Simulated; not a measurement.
# Nd2Ga4, r2SCAN: a self-consistent calculation at fixed positions

Program: an electronic-structure code (development build), plane waves with its own PAW datasets. The cell matches entry 1522483 of the Crystallography Open Database, at 1.043 times its volume per atom.

## Input

Lengths are in Å, energies in eV and positions fractional. Keys for the starting density, mixing and convergence are left out.

```yaml
crystal:
  lattice:
    - [2.16750425, 3.75422891, 0.0]
    - [6.50251275, -3.75422891, 0.0]
    - [0.0, 0.0, 4.3350085]
  atoms:
    - { symbol: Nd, position: [0.0, 0.0, 0.0], spin: 3.0 }
    - { symbol: Nd, position: [0.5, 0.5, 0.0], spin: -3.0 }
    - { symbol: Ga, position: [0.0, 0.3333, 0.5] }
    - { symbol: Ga, position: [0.5, 0.8333, 0.5] }
    - { symbol: Ga, position: [0.49995, 0.16665, 0.5] }
    - { symbol: Ga, position: [0.99995, 0.66665, 0.5] }
kpoints:
  mp_grid: { grid: [4, 3, 4], shift: [0.0, 0.5, 0.0] }
magnetization:
  spin_polarized: true
scf:
  occupations: { method: fermi_dirac }
hamiltonian:
  pseudopotentials: { kind: paw }
  xc: r2scan
basis:
  ecutwfc: 500
```

## Result

- Free energy: -29856.1799 eV per cell, -4976.0300 eV per atom (its zero depends on the PAW datasets)
- Energy extrapolated to zero smearing: -29856.0871 eV per cell
- Valence electrons: 80
- k-points at the start of the run: 26 (the crystal's symmetry wasn't imposed)
- Spin: collinear
- Total spin moment of the cell: about 0.0 μB

Electrons near each atom are the smooth valence density's integral over a sphere (radii in Å: Nd 1.40, Ga 1.40). The spheres may overlap, only waves up to 11 Å⁻¹ are summed, and the values aren't ionic charges. The spin moments are the program's own, from other spheres that don't overlap.

| Atom | Electrons | Spin moment, μB |
|---|---|---|
| Nd 1 | 11.41 | 3.36 |
| Nd 2 | 11.41 | -3.36 |
| Ga 3 | 12.23 | 0.00 |
| Ga 4 | 12.23 | 0.00 |
| Ga 5 | 12.23 | 0.00 |
| Ga 6 | 12.23 | 0.00 |

Long-wave Fourier components of the smooth valence density, as its integral over the cell times exp(-iG·r), in electrons:

| h k l | d, Å | Re | Im |
|---|---|---|---|
| 0 0 1 | 4.335 | -24.2 | 0.00 |
| 1 -1 0 | 3.754 | -3.89 | 0.00 |
| 0 2 0 | 3.754 | -3.87 | -0.01 |
| 1 1 0 | 3.754 | -3.90 | -0.01 |
| 1 -1 1 | 2.838 | 29.8 | 0.00 |
| 1 -1 -1 | 2.838 | 29.8 | 0.00 |
| 0 2 1 | 2.838 | 29.8 | 0.01 |
| 0 2 -1 | 2.838 | 29.8 | 0.01 |
| 1 1 1 | 2.838 | 29.8 | 0.01 |
| 1 1 -1 | 2.838 | 29.8 | 0.01 |
| 1 -3 0 | 2.167 | 37.1 | -0.01 |
| 2 0 0 | 2.167 | 37.0 | 0.01 |
| 0 0 2 | 2.167 | 37.0 | 0.00 |
| 1 3 0 | 2.167 | 37.1 | 0.02 |

This state isn't known to be the ground state. An open f shell has many self-consistent states, and a run often ends in a higher one.
